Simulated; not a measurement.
# Tl3Pd3Gd3, PBE +U: a self-consistent calculation at fixed positions

Program: an electronic-structure code (development build), plane waves with its own PAW datasets. The cell matches entry 1523616 of the Crystallography Open Database, at 1.008 times its volume per atom.

## Input

Lengths are in Å, energies in eV and positions fractional. Keys for the starting density, mixing and convergence are left out.

```yaml
crystal:
  lattice:
    - [7.78595638, 0.0, 0.0]
    - [-3.89297819, 6.74283272, 0.0]
    - [0.0, 0.0, 3.81678289]
  atoms:
    - { symbol: Tl, position: [0.245, 0.0, 0.0] }
    - { symbol: Tl, position: [0.755, 0.755, 0.0] }
    - { symbol: Tl, position: [0.0, 0.245, 0.0] }
    - { symbol: Pd, position: [0.0, 0.0, 0.5] }
    - { symbol: Pd, position: [0.3333, 0.6667, 0.0] }
    - { symbol: Pd, position: [0.6667, 0.3333, 0.0] }
    - { symbol: Gd, position: [0.585, 0.0, 0.5] }
    - { symbol: Gd, position: [0.415, 0.415, 0.5] }
    - { symbol: Gd, position: [0.0, 0.585, 0.5] }
kpoints:
  mp_grid: { grid: [3, 3, 5], shift: [0.0, 0.0, 0.5] }
magnetization:
  spin_polarized: true
scf:
  occupations: { method: fermi_dirac }
hamiltonian:
  pseudopotentials: { kind: paw }
  xc: pbe
  hubbard:
    projectors: all-electron-ortho-atomic
    sites:
      - { species: Gd, l: f, u_eff: 6.5 }
      - { species: Pd, l: d, u_eff: 1.23 }
basis:
  ecutwfc: 420
```

## Result

- Free energy: -83251.5112 eV per cell, -9250.1679 eV per atom (its zero depends on the PAW datasets)
- Energy extrapolated to zero smearing: -83251.4329 eV per cell
- Valence electrons: 147
- k-points at the start of the run: 23 (the crystal's symmetry wasn't imposed)
- Spin: collinear
- Total spin moment of the cell: about 21.9 μB

Electrons near each atom are the smooth valence density's integral over a sphere (radii in Å: Tl 1.40, Pd 1.40, Gd 1.40). The spheres may overlap, only waves up to 11 Å⁻¹ are summed, and the values aren't ionic charges. The spin moments are the program's own, from other spheres that don't overlap.

| Atom | Electrons | Spin moment, μB |
|---|---|---|
| Tl 1 | 11.47 | 0.00 |
| Tl 2 | 11.47 | 0.00 |
| Tl 3 | 11.47 | 0.00 |
| Pd 4 | 17.54 | 0.00 |
| Pd 5 | 17.36 | -0.04 |
| Pd 6 | 17.36 | -0.04 |
| Gd 7 | 15.66 | 7.11 |
| Gd 8 | 15.66 | 7.11 |
| Gd 9 | 15.66 | 7.11 |

Long-wave Fourier components of the smooth valence density, as its integral over the cell times exp(-iG·r), in electrons:

| h k l | d, Å | Re | Im |
|---|---|---|---|
| 1 0 0 | 6.743 | 0.64 | 0.00 |
| 1 -1 0 | 6.743 | 0.62 | 0.00 |
| 0 1 0 | 6.743 | 0.64 | 0.00 |
| 2 -1 0 | 3.893 | 17.8 | -6.77 |
| 1 1 0 | 3.893 | 17.8 | 6.77 |
| 1 -2 0 | 3.893 | 17.8 | 6.77 |
| 0 0 1 | 3.817 | 2.46 | 0.00 |
| 2 0 0 | 3.371 | 14.5 | 0.00 |
| 2 -2 0 | 3.371 | 14.5 | 0.00 |
| 0 2 0 | 3.371 | 14.5 | 0.00 |
| 1 0 1 | 3.322 | -9.00 | 0.00 |
| 1 0 -1 | 3.322 | -9.00 | 0.00 |
| 1 -1 1 | 3.322 | -9.02 | 0.00 |
| 1 -1 -1 | 3.322 | -9.02 | 0.00 |

This state isn't known to be the ground state.
